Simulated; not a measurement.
# LaCuGa3, PBE with spin-orbit coupling: a self-consistent calculation at fixed positions

Program: an electronic-structure code (development build), plane waves with its own PAW datasets. The cell is strained, with displaced atoms. It was generated, and needn't be a real material.

## Input

Lengths are in Å, energies in eV and positions fractional. Keys for the starting density, mixing and convergence are left out.

```yaml
crystal:
  lattice:
    - [-0.071531, 4.16971, 0.071915]
    - [4.246683, -0.071531, -0.035925]
    - [2.131388, 1.961388, -5.032578]
  atoms:
    - { symbol: La, position: [0.149311, 0.143685, 0.726722] }
    - { symbol: Cu, position: [0.512687, 0.51597, 0.963305], spin: 1, spin_axis: [0.36706, 0.33779, -0.8667] }
    - { symbol: Ga, position: [0.89146, 0.379405, 0.244556] }
    - { symbol: Ga, position: [0.372443, 0.877995, 0.248409] }
    - { symbol: Ga, position: [0.759259, 0.762307, 0.494852] }
kpoints:
  mp_grid: { grid: [5, 5, 4], shift: [0.5, 0.5, 0.0] }
magnetization:
  noncollinear: true
  spin_orbit: true
scf:
  occupations: { method: fermi_dirac }
hamiltonian:
  pseudopotentials: { kind: paw_fr }
  xc: pbe
basis:
  ecutwfc: 420
```

## Result

- Free energy: -24232.3945 eV per cell, -4846.4789 eV per atom (its zero depends on the PAW datasets)
- Energy extrapolated to zero smearing: -24232.3613 eV per cell
- Valence electrons: 69
- k-points at the start of the run: 100
- Spin: spinor wavefunctions, with every site's spin moment under 0.01 μB

Electrons near each atom are the smooth valence density's integral over a sphere (radii in Å: La 1.40, Cu 1.40, Ga 1.40). The spheres may overlap, only waves up to 11 Å⁻¹ are summed, and the values aren't ionic charges.

| Atom | Electrons |
|---|---|
| La 1 | 8.29 |
| Cu 2 | 18.77 |
| Ga 3 | 12.30 |
| Ga 4 | 12.32 |
| Ga 5 | 12.52 |

Long-wave Fourier components of the smooth valence density, as its integral over the cell times exp(-iG·r), in electrons:

| h k l | d, Å | Re | Im |
|---|---|---|---|
| 0 0 1 | 5.048 | 4.90 | -11.5 |
| 0 1 1 | 3.936 | -12.6 | -8.29 |
| 1 0 0 | 3.898 | -11.2 | 5.99 |
| 0 1 0 | 3.890 | -11.7 | 7.41 |
| 1 0 1 | 3.805 | -12.8 | -9.33 |
| 1 -1 0 | 3.024 | 9.48 | 0.72 |
| 1 1 1 | 2.925 | 9.07 | 0.14 |
| 1 0 -1 | 2.663 | -15.7 | -4.95 |
| 0 1 2 | 2.658 | -15.5 | 5.67 |
| 1 -1 -1 | 2.637 | 3.61 | -22.6 |
| 0 1 -1 | 2.616 | -16.6 | -5.62 |
| 1 0 2 | 2.575 | -15.3 | 5.46 |
| 1 -1 1 | 2.554 | 4.36 | 22.2 |
| 1 1 0 | 2.545 | 3.12 | -20.4 |

This state isn't known to be the ground state.
